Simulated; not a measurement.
# Sm6N2In2, PBE: a self-consistent calculation at fixed positions

Program: an electronic-structure code (development build), plane waves with its own PAW datasets. The cell is strained, with displaced atoms. It was generated, and needn't be a real material.

## Input

Lengths are in Å, energies in eV and positions fractional. Keys for the starting density, mixing and convergence are left out.

```yaml
crystal:
  lattice:
    - [4.963309, -0.05673, -4.936554]
    - [-0.015627, 4.926989, 0.041103]
    - [4.971677, 0.025476, 4.944922]
  atoms:
    - { symbol: Sm, position: [0.252694, 0.496984, 0.258319] }
    - { symbol: Sm, position: [0.742358, 0.488063, 0.744104] }
    - { symbol: Sm, position: [0.252703, 0.504052, 0.736839] }
    - { symbol: Sm, position: [0.757567, 0.498009, 0.255811] }
    - { symbol: Sm, position: [0.99187, 0.015418, 0.50254] }
    - { symbol: Sm, position: [0.492015, 0.9939, 0.01802] }
    - { symbol: "N", position: [0.002098, 0.484979, 0.488363] }
    - { symbol: "N", position: [0.490114, 0.490577, 0.99354] }
    - { symbol: In, position: [0.001667, 0.008107, 0.007088] }
    - { symbol: In, position: [0.504926, 0.995625, 0.499151] }
kpoints:
  mp_grid: { grid: [3, 4, 3], shift: [0.5, 0.5, 0.0] }
magnetization:
  spin_polarized: false
scf:
  occupations: { method: fermi_dirac }
  lower_state_search: "off"
hamiltonian:
  pseudopotentials: { kind: paw }
  xc: pbe
basis:
  ecutwfc: 420
```

## Result

- Free energy: -61412.7298 eV per cell, -6141.2730 eV per atom (its zero depends on the PAW datasets)
- Energy extrapolated to zero smearing: -61410.5261 eV per cell
- Valence electrons: 132
- k-points at the start of the run: 18
- Spin: not polarised

Electrons near each atom are the smooth valence density's integral over a sphere (radii in Å: Sm 1.40, N 1.02, In 1.40). The spheres may overlap, only waves up to 11 Å⁻¹ are summed, and the values aren't ionic charges.

| Atom | Electrons |
|---|---|
| Sm 1 | 13.79 |
| Sm 2 | 13.75 |
| Sm 3 | 13.75 |
| Sm 4 | 13.77 |
| Sm 5 | 13.80 |
| Sm 6 | 13.75 |
| N 7 | 4.84 |
| N 8 | 4.77 |
| In 9 | 11.49 |
| In 10 | 11.52 |

Long-wave Fourier components of the smooth valence density, as the integral over the cell of the density times exp(-iG·r), in electrons:

| h k l | d, Å | Re | Im |
|---|---|---|---|
| 0 0 1 | 7.012 | -3.02 | -2.13 |
| 1 0 0 | 7.000 | -0.47 | -0.14 |
| 1 0 1 | 4.967 | -12.5 | -1.67 |
| 1 0 -1 | 4.940 | -12.3 | -0.63 |
| 0 1 0 | 4.926 | -12.5 | -2.67 |
| 1 -1 0 | 4.060 | -0.74 | 2.94 |
| 0 1 1 | 4.045 | 2.46 | -0.42 |
| 0 1 -1 | 4.017 | 2.00 | 2.26 |
| 1 1 0 | 3.998 | 1.41 | -1.78 |
| 1 -1 -1 | 3.518 | 5.23 | -4.04 |
| 1 -1 1 | 3.509 | 5.31 | -1.48 |
| 0 0 2 | 3.506 | 5.05 | -2.91 |
| 2 0 0 | 3.500 | 5.09 | 2.33 |
| 1 1 1 | 3.487 | 4.90 | 2.59 |

This state isn't known to be the ground state. Spin polarisation was switched off, and a magnetic state may lie much lower.
